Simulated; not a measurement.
# Ag2Al2, r2SCANh: a self-consistent calculation at fixed positions

Program: an electronic-structure code (development build), plane waves with its own PAW datasets. The cell is a crystal's, with a point defect. It was generated, and needn't be a real material.

## Input

Lengths are in Å, energies in eV and positions fractional. Keys for the starting density, mixing and convergence are left out.

```yaml
crystal:
  lattice:
    - [3.017571, 0.004689, -0.000511]
    - [-1.504725, 2.585929, 0.000684]
    - [-1.50897, 0.861905, 9.069512]
  atoms:
    - { symbol: Ag, position: [0.362169, 0.580771, 0.126115] }
    - { symbol: Al, position: [0.619127, 0.371588, 0.881158] }
    - { symbol: Al, position: [0.879575, 0.150058, 0.645945] }
    - { symbol: Ag, position: [0.110077, 0.885225, 0.372754] }
kpoints:
  mp_grid: { grid: [5, 5, 1], shift: [0, 0, 0] }
magnetization:
  spin_polarized: false
scf:
  occupations: { method: fermi_dirac }
hamiltonian:
  pseudopotentials: { kind: paw }
  xc: r2scanh
basis:
  ecutwfc: 500
```

## Result

The hybrid ran on the mesh above. Its free energy and density were then corrected to a 7×7×2 mesh, by adding the change that an r2SCAN run showed between the two meshes.

- Free energy: -16287.8618 eV per cell, -4071.9655 eV per atom (its zero depends on the PAW datasets)
- Valence electrons: 44
- k-points at the start of the run: 13
- Spin: not polarised

Electrons near each atom are the smooth valence density's integral over a sphere (radii in Å: Ag 1.40, Al 1.40). The spheres may overlap, only waves up to 11 Å⁻¹ are summed, and the values aren't ionic charges.

| Atom | Electrons |
|---|---|
| Ag 1 | 18.14 |
| Al 2 | 2.04 |
| Al 3 | 1.97 |
| Ag 4 | 18.08 |

Long-wave Fourier components of the smooth valence density, as its integral over the cell times exp(-iG·r), in electrons:

| h k l | d, Å | Re | Im |
|---|---|---|---|
| 0 0 1 | 9.069 | 0.41 | -22.1 |
| 0 0 2 | 4.535 | -0.96 | 0.06 |
| 0 0 3 | 3.023 | 0.34 | -16.9 |
| 1 0 0 | 2.599 | 1.38 | -15.5 |
| 1 -1 -1 | 2.592 | 0.46 | 18.1 |
| 0 1 0 | 2.577 | -1.39 | 12.6 |
| 1 0 -1 | 2.564 | 0.09 | 0.02 |
| 1 -1 0 | 2.557 | 3.90 | -0.09 |
| 0 1 1 | 2.543 | -3.47 | -0.42 |
| 1 0 1 | 2.437 | -21.1 | -1.91 |
| 1 -1 -2 | 2.432 | -20.9 | 0.54 |
| 0 1 -1 | 2.419 | -20.6 | -2.12 |
| 1 0 -2 | 2.354 | 1.13 | -14.2 |
| 1 -1 1 | 2.348 | 0.17 | 11.5 |

This state isn't known to be the ground state.
